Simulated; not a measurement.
# Br4S4Sb4, r2SCAN: a self-consistent calculation at fixed positions

Program: an electronic-structure code (development build), plane waves with its own PAW datasets. The cell is strained, with displaced atoms. It was generated, and needn't be a real material.

## Input

Lengths are in Å, energies in eV and positions fractional. Keys for the starting density, mixing and convergence are left out.

```yaml
crystal:
  lattice:
    - [8.15919, -0.028798, 0.003807]
    - [-0.034158, 9.747722, -0.133518]
    - [0.001831, -0.05415, 3.979233]
  atoms:
    - { symbol: Br, position: [0.512891, 0.823898, 0.255359] }
    - { symbol: Br, position: [0.487874, 0.181679, 0.744594] }
    - { symbol: Br, position: [0.026292, 0.679669, 0.226549] }
    - { symbol: Br, position: [0.976464, 0.316389, 0.769005] }
    - { symbol: S, position: [0.840428, 0.055316, 0.2442] }
    - { symbol: S, position: [0.163252, 0.942894, 0.741136] }
    - { symbol: S, position: [0.328487, 0.454857, 0.24417] }
    - { symbol: S, position: [0.667659, 0.539776, 0.75601] }
    - { symbol: Sb, position: [0.125395, 0.144172, 0.243416] }
    - { symbol: Sb, position: [0.86824, 0.870144, 0.718455] }
    - { symbol: Sb, position: [0.627382, 0.373974, 0.250829] }
    - { symbol: Sb, position: [0.379802, 0.632502, 0.722622] }
kpoints:
  mp_grid: { grid: [3, 2, 5], shift: [0.0, 0.5, 0.0] }
magnetization:
  spin_polarized: false
scf:
  occupations: { method: fermi_dirac, width: 0.0121 }
  lower_state_search: "off"
hamiltonian:
  pseudopotentials: { kind: paw }
  xc: r2scan
basis:
  ecutwfc: 500
```

## Result

- Free energy: -40796.8162 eV per cell, -3399.7347 eV per atom (its zero depends on the PAW datasets)
- Energy extrapolated to zero smearing: -40796.8162 eV per cell
- Valence electrons: 112
- k-points at the start of the run: 15
- Spin: not polarised

Electrons near each atom are the smooth valence density's integral over a sphere (radii in Å: Br 1.40, S 1.32, Sb 1.40). The spheres may overlap, only waves up to 11 Å⁻¹ are summed, and the values aren't ionic charges.

| Atom | Electrons |
|---|---|
| Br 1 | 6.06 |
| Br 2 | 6.06 |
| Br 3 | 6.05 |
| Br 4 | 6.08 |
| S 5 | 5.31 |
| S 6 | 5.24 |
| S 7 | 5.30 |
| S 8 | 5.36 |
| Sb 9 | 12.83 |
| Sb 10 | 12.84 |
| Sb 11 | 12.89 |
| Sb 12 | 12.86 |

Long-wave Fourier components of the smooth valence density, as the integral over the cell of the density times exp(-iG·r), in electrons:

| h k l | d, Å | Re | Im |
|---|---|---|---|
| 0 1 0 | 9.745 | -1.08 | -0.69 |
| 1 0 0 | 8.159 | -0.23 | 0.57 |
| 1 -1 0 | 6.277 | 23.4 | 1.59 |
| 1 1 0 | 6.234 | 24.3 | -0.85 |
| 0 2 0 | 4.872 | -3.46 | 0.73 |
| 1 -2 0 | 4.196 | 22.8 | 2.27 |
| 1 2 0 | 4.170 | -26.0 | 1.79 |
| 2 0 0 | 4.080 | 8.77 | -0.28 |
| 0 0 1 | 3.978 | -2.47 | -0.34 |
| 2 -1 0 | 3.772 | 23.4 | 1.21 |
| 2 1 0 | 3.754 | -23.2 | 1.17 |
| 0 1 -1 | 3.719 | 19.2 | -3.89 |
| 0 1 1 | 3.648 | -20.6 | -2.14 |
| 1 0 1 | 3.577 | 0.20 | -1.12 |

This state isn't known to be the ground state.
